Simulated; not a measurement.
# PbLi3, r2SCAN with spin-orbit coupling: a self-consistent calculation at fixed positions

Program: an electronic-structure code (development build), plane waves with its own PAW datasets. The cell is strained, with displaced atoms. It was generated, and needn't be a real material.

## Input

Lengths are in Å, energies in eV and positions fractional. Keys for the starting density, mixing and convergence are left out.

```yaml
crystal:
  lattice:
    - [0.031283, 3.374289, 3.261327]
    - [3.359347, -0.023095, 3.315705]
    - [3.235373, 3.304692, 0.100879]
  atoms:
    - { symbol: Pb, position: [0.981321, 0.014201, 0.033774] }
    - { symbol: Li, position: [0.513462, 0.504624, 0.46122] }
    - { symbol: Li, position: [0.216542, 0.343512, 0.176968] }
    - { symbol: Li, position: [0.765959, 0.696308, 0.858324] }
kpoints:
  mp_grid: { grid: [5, 5, 5], shift: [0.5, 0.0, 0.5] }
magnetization:
  noncollinear: true
  spin_orbit: true
scf:
  occupations: { method: methfessel_paxton, width: 0.0267 }
hamiltonian:
  pseudopotentials: { kind: paw_fr }
  xc: r2scan
basis:
  ecutwfc: 500
```

## Result

- Free energy: -12503.9774 eV per cell, -3125.9944 eV per atom (its zero depends on the PAW datasets)
- Energy extrapolated to zero smearing: -12503.9775 eV per cell
- Valence electrons: 23
- k-points at the start of the run: 63
- Spin: spinor wavefunctions, with every site's spin moment under 0.01 μB

Electrons near each atom are the smooth valence density's integral over a sphere (radii in Å: Pb 1.40, Li 1.40). The spheres may overlap, only waves up to 11 Å⁻¹ are summed, and the values aren't ionic charges.

| Atom | Electrons |
|---|---|
| Pb 1 | 12.22 |
| Li 2 | 2.58 |
| Li 3 | 2.80 |
| Li 4 | 2.81 |

Long-wave Fourier components of the smooth valence density, as its integral over the cell times exp(-iG·r), in electrons:

| h k l | d, Å | Re | Im |
|---|---|---|---|
| 0 1 0 | 3.876 | 5.44 | -0.55 |
| 1 1 1 | 3.841 | 6.11 | -1.80 |
| 1 0 0 | 3.788 | 7.86 | 1.31 |
| 0 0 1 | 3.684 | 9.22 | -2.69 |
| 1 0 1 | 3.350 | 7.36 | -0.32 |
| 0 1 1 | 3.278 | 5.94 | -1.10 |
| 1 1 0 | 3.235 | 6.32 | 0.26 |
| 1 -1 0 | 2.377 | 9.54 | 1.49 |
| 1 2 1 | 2.360 | 9.74 | -2.22 |
| 2 1 1 | 2.345 | 9.90 | -0.66 |
| 1 1 2 | 2.310 | 8.46 | -2.09 |
| 0 1 -1 | 2.310 | 8.43 | 0.19 |
| 1 0 -1 | 2.249 | 9.23 | 1.65 |
| 1 -1 1 | 2.026 | 5.57 | -0.11 |

This state isn't known to be the ground state.
